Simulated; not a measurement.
# BiRb2SrF6, a composed functional: a self-consistent calculation at fixed positions

Program: an electronic-structure code (development build), plane waves with its own PAW datasets. The cell is a known structure type with other elements put in, then strained and with its atoms displaced. It was generated, and needn't be a real material.

## Input

Lengths are in Å, energies in eV and positions fractional. Keys for the starting density, mixing and convergence are left out.

```yaml
crystal:
  lattice:
    - [-0.116409, 4.687941, 4.367188]
    - [4.721955, -0.149145, 4.399924]
    - [4.586237, 4.584959, -0.013427]
  atoms:
    - { symbol: Bi, position: [0.007762, 0.034072, 0.993883] }
    - { symbol: Rb, position: [0.238443, 0.26586, 0.210009] }
    - { symbol: Rb, position: [0.762846, 0.720592, 0.781325] }
    - { symbol: Sr, position: [0.514316, 0.479111, 0.536964] }
    - { symbol: F, position: [0.764371, 0.265511, 0.19566] }
    - { symbol: F, position: [0.223769, 0.780747, 0.178749] }
    - { symbol: F, position: [0.257211, 0.781919, 0.697848] }
    - { symbol: F, position: [0.723275, 0.258547, 0.780999] }
    - { symbol: F, position: [0.24534, 0.206801, 0.735964] }
    - { symbol: F, position: [0.756087, 0.741584, 0.267439] }
kpoints:
  mp_grid: { grid: [4, 4, 4], shift: [0.5, 0.5, 0.0] }
magnetization:
  spin_polarized: false
scf:
  occupations: { method: gaussian, width: 0.0409 }
  lower_state_search: "off"
hamiltonian:
  pseudopotentials: { kind: paw }
  xc: { exchange: b88, correlation: vwn5 }
basis:
  ecutwfc: 420
```

## Result

- Free energy: -27708.5139 eV per cell, -2770.8514 eV per atom (its zero depends on the PAW datasets)
- Energy extrapolated to zero smearing: -27708.5124 eV per cell
- Valence electrons: 85
- k-points at the start of the run: 32
- Spin: not polarised

Electrons near each atom are the smooth valence density's integral over a sphere (radii in Å: Bi 1.40, Rb 1.40, Sr 1.40, F 0.96). The spheres may overlap, only waves up to 11 Å⁻¹ are summed, and the values aren't ionic charges.

| Atom | Electrons |
|---|---|
| Bi 1 | 13.41 |
| Rb 2 | 7.48 |
| Rb 3 | 7.47 |
| Sr 4 | 8.28 |
| F 5 | 6.77 |
| F 6 | 6.80 |
| F 7 | 6.73 |
| F 8 | 6.77 |
| F 9 | 6.89 |
| F 10 | 6.75 |

Long-wave Fourier components of the smooth valence density, as its integral over the cell times exp(-iG·r), in electrons:

| h k l | d, Å | Re | Im |
|---|---|---|---|
| 0 1 0 | 5.423 | 5.28 | -3.40 |
| 1 0 0 | 5.370 | 6.12 | 0.16 |
| 0 0 1 | 5.227 | 10.3 | 2.71 |
| 1 1 1 | 5.206 | 8.79 | -0.04 |
| 0 1 1 | 4.707 | 17.5 | -3.94 |
| 1 0 1 | 4.706 | 19.2 | -2.84 |
| 1 1 0 | 4.390 | 17.7 | -7.06 |
| 1 -1 0 | 3.421 | 12.2 | -6.43 |
| 1 1 2 | 3.243 | 12.5 | -9.24 |
| 0 1 -1 | 3.226 | 10.1 | -4.91 |
| 1 2 1 | 3.217 | 11.2 | -5.19 |
| 1 0 -1 | 3.204 | 11.3 | 4.63 |
| 2 1 1 | 3.194 | 11.7 | -7.64 |
| 1 -1 1 | 2.870 | 3.49 | 2.06 |

This state isn't known to be the ground state.
